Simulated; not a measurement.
# Pr4Au2P4O2, a composed functional: a self-consistent calculation at fixed positions

Program: an electronic-structure code (development build), plane waves with its own PAW datasets. The cell is strained, with displaced atoms. It was generated, and needn't be a real material.

## Input

Lengths are in Å, energies in eV and positions fractional. Keys for the starting density, mixing and convergence are left out.

```yaml
crystal:
  lattice:
    - [0.012397, 4.444435, -0.081744]
    - [7.957709, -2.200173, -0.021879]
    - [-1.010616, 2.364398, -7.481255]
  atoms:
    - { symbol: Pr, position: [0.087447, 0.960165, 0.705899] }
    - { symbol: Pr, position: [0.893796, 0.01704, 0.295363] }
    - { symbol: Pr, position: [0.178905, 0.60184, 0.215568] }
    - { symbol: Pr, position: [0.845248, 0.383722, 0.723493] }
    - { symbol: Au, position: [0.423189, 0.663613, 0.873154] }
    - { symbol: Au, position: [0.576332, 0.292139, 0.127655] }
    - { symbol: P, position: [0.149022, 0.286877, 0.981262] }
    - { symbol: P, position: [0.881196, 0.743392, 0.042644] }
    - { symbol: P, position: [0.541012, 0.645099, 0.540866] }
    - { symbol: P, position: [0.432534, 0.368755, 0.472166] }
    - { symbol: O, position: [0.292418, 0.908286, 0.369838] }
    - { symbol: O, position: [0.729783, 0.058835, 0.64196] }
kpoints:
  mp_grid: { grid: [5, 3, 3], shift: [0.0, 0.5, 0.0] }
magnetization:
  spin_polarized: false
scf:
  occupations: { method: gaussian, width: 0.0774 }
  lower_state_search: "off"
hamiltonian:
  pseudopotentials: { kind: paw }
  xc: { exchange: rpbe, correlation: pbe }
basis:
  ecutwfc: 420
```

## Result

- Free energy: -58289.1324 eV per cell, -4857.4277 eV per atom (its zero depends on the PAW datasets)
- Energy extrapolated to zero smearing: -58289.0041 eV per cell
- Valence electrons: 122
- k-points at the start of the run: 23
- Spin: not polarised

Electrons near each atom are the smooth valence density's integral over a sphere (radii in Å: Pr 1.40, Au 1.40, P 1.39, O 0.95). The spheres may overlap, only waves up to 11 Å⁻¹ are summed, and the values aren't ionic charges.

| Atom | Electrons |
|---|---|
| Pr 1 | 10.37 |
| Pr 2 | 10.36 |
| Pr 3 | 10.48 |
| Pr 4 | 10.39 |
| Au 5 | 18.01 |
| Au 6 | 17.93 |
| P 7 | 4.61 |
| P 8 | 4.63 |
| P 9 | 4.57 |
| P 10 | 4.63 |
| O 11 | 5.58 |
| O 12 | 5.62 |

Long-wave Fourier components of the smooth valence density, as its integral over the cell times exp(-iG·r), in electrons:

| h k l | d, Å | Re | Im |
|---|---|---|---|
| 0 1 0 | 7.899 | -5.61 | 0.33 |
| 0 0 1 | 7.444 | 11.3 | 0.03 |
| 0 1 -1 | 5.800 | -9.16 | 2.16 |
| 0 1 1 | 5.102 | -25.3 | -2.44 |
| 1 -1 1 | 4.179 | -13.8 | 3.11 |
| 1 0 1 | 4.122 | -13.4 | -1.20 |
| 1 0 0 | 4.118 | -8.34 | -0.62 |
| 1 -1 0 | 4.025 | -3.27 | 3.67 |
| 0 2 0 | 3.949 | -2.06 | -0.65 |
| 0 0 2 | 3.722 | -18.2 | -6.45 |
| 0 2 -1 | 3.689 | -25.6 | -10.8 |
| 0 1 -2 | 3.546 | 17.7 | -0.63 |
| 1 -2 1 | 3.376 | 34.7 | -7.71 |
| 1 1 0 | 3.366 | 33.9 | 5.19 |

This state isn't known to be the ground state.
